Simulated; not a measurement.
# BeAu5Ga3, PBE: a self-consistent calculation at fixed positions

Program: an electronic-structure code (development build), plane waves with its own PAW datasets. The system is an isolated atom, molecule or cluster in a periodic box.

## Input

Lengths are in Å, energies in eV and positions fractional. Keys for the starting density, mixing and convergence are left out.

```yaml
crystal:
  lattice:
    - [15.814874, 0.0, 0.0]
    - [0.0, 12.688131, 0.0]
    - [0.0, 0.0, 12.31375]
  atoms:
    - { symbol: Be, position: [0.501554955, 0.583447786, 0.576312236], spin: 0.2222 }
    - { symbol: Au, position: [0.500190828, 0.522792396, 0.429345648], spin: 0.2222 }
    - { symbol: Ga, position: [0.570328263, 0.382596346, 0.427780873], spin: 0.2222 }
    - { symbol: Ga, position: [0.379529023, 0.484788096, 0.386433643], spin: 0.2222 }
    - { symbol: Au, position: [0.32977319, 0.380547699, 0.493195943], spin: 0.2222 }
    - { symbol: Au, position: [0.307209562, 0.619452301, 0.382378234], spin: 0.2222 }
    - { symbol: Au, position: [0.691173299, 0.421418809, 0.467135456], spin: 0.2222 }
    - { symbol: Ga, position: [0.692790438, 0.487353473, 0.617621766], spin: 0.2222 }
    - { symbol: Au, position: [0.625086775, 0.619417833, 0.616698574], spin: 0.2222 }
kpoints:
  mp_grid: { grid: [1, 1, 1], shift: [0.0, 0.0, 0.0] }
magnetization:
  spin_polarized: true
scf:
  occupations: { method: methfessel_paxton, width: 0.07 }
hamiltonian:
  pseudopotentials: { kind: paw }
  xc: pbe
basis:
  ecutwfc: 420
```

## Result

- Free energy: -77170.5309 eV per cell, -8574.5034 eV per atom (its zero depends on the PAW datasets)
- Energy extrapolated to zero smearing: -77170.5309 eV per cell
- Valence electrons: 136
- k-points at the start of the run: 1
- Spin: collinear, with every site's spin moment under 0.01 μB

Electrons near each atom are the smooth valence density's integral over a sphere (radii in Å: Be 1.31, Au 1.40, Ga 1.40). The spheres may overlap, only waves up to 11 Å⁻¹ are summed, and the values aren't ionic charges.

| Atom | Electrons |
|---|---|
| Be 1 | 2.49 |
| Au 2 | 18.55 |
| Ga 3 | 13.17 |
| Ga 4 | 14.17 |
| Au 5 | 18.05 |
| Au 6 | 17.99 |
| Au 7 | 18.43 |
| Ga 8 | 13.54 |
| Au 9 | 18.24 |

Long-wave Fourier components of the smooth valence density, as its integral over the cell times exp(-iG·r), in electrons:

| h k l | d, Å | Re | Im |
|---|---|---|---|
| 1 0 0 | 15.815 | -81.3 | 5.46 |
| 0 1 0 | 12.688 | -111 | -3.31 |
| 0 0 1 | 12.314 | -112 | -17.1 |
| 1 1 0 | 9.897 | 70.8 | -5.99 |
| 1 -1 0 | 9.897 | 63.6 | -8.54 |
| 1 0 1 | 9.716 | 39.0 | 7.75 |
| 1 0 -1 | 9.716 | 95.5 | -16.9 |
| 0 1 1 | 8.836 | 86.5 | 23.0 |
| 0 1 -1 | 8.836 | 96.8 | -6.14 |
| 2 0 0 | 7.907 | -17.3 | -8.38 |
| 1 1 1 | 7.714 | -28.4 | -23.9 |
| 1 1 -1 | 7.714 | -87.3 | 28.7 |
| 1 -1 1 | 7.714 | -36.8 | 13.1 |
| 1 -1 -1 | 7.714 | -70.0 | 7.02 |

This state isn't known to be the ground state.
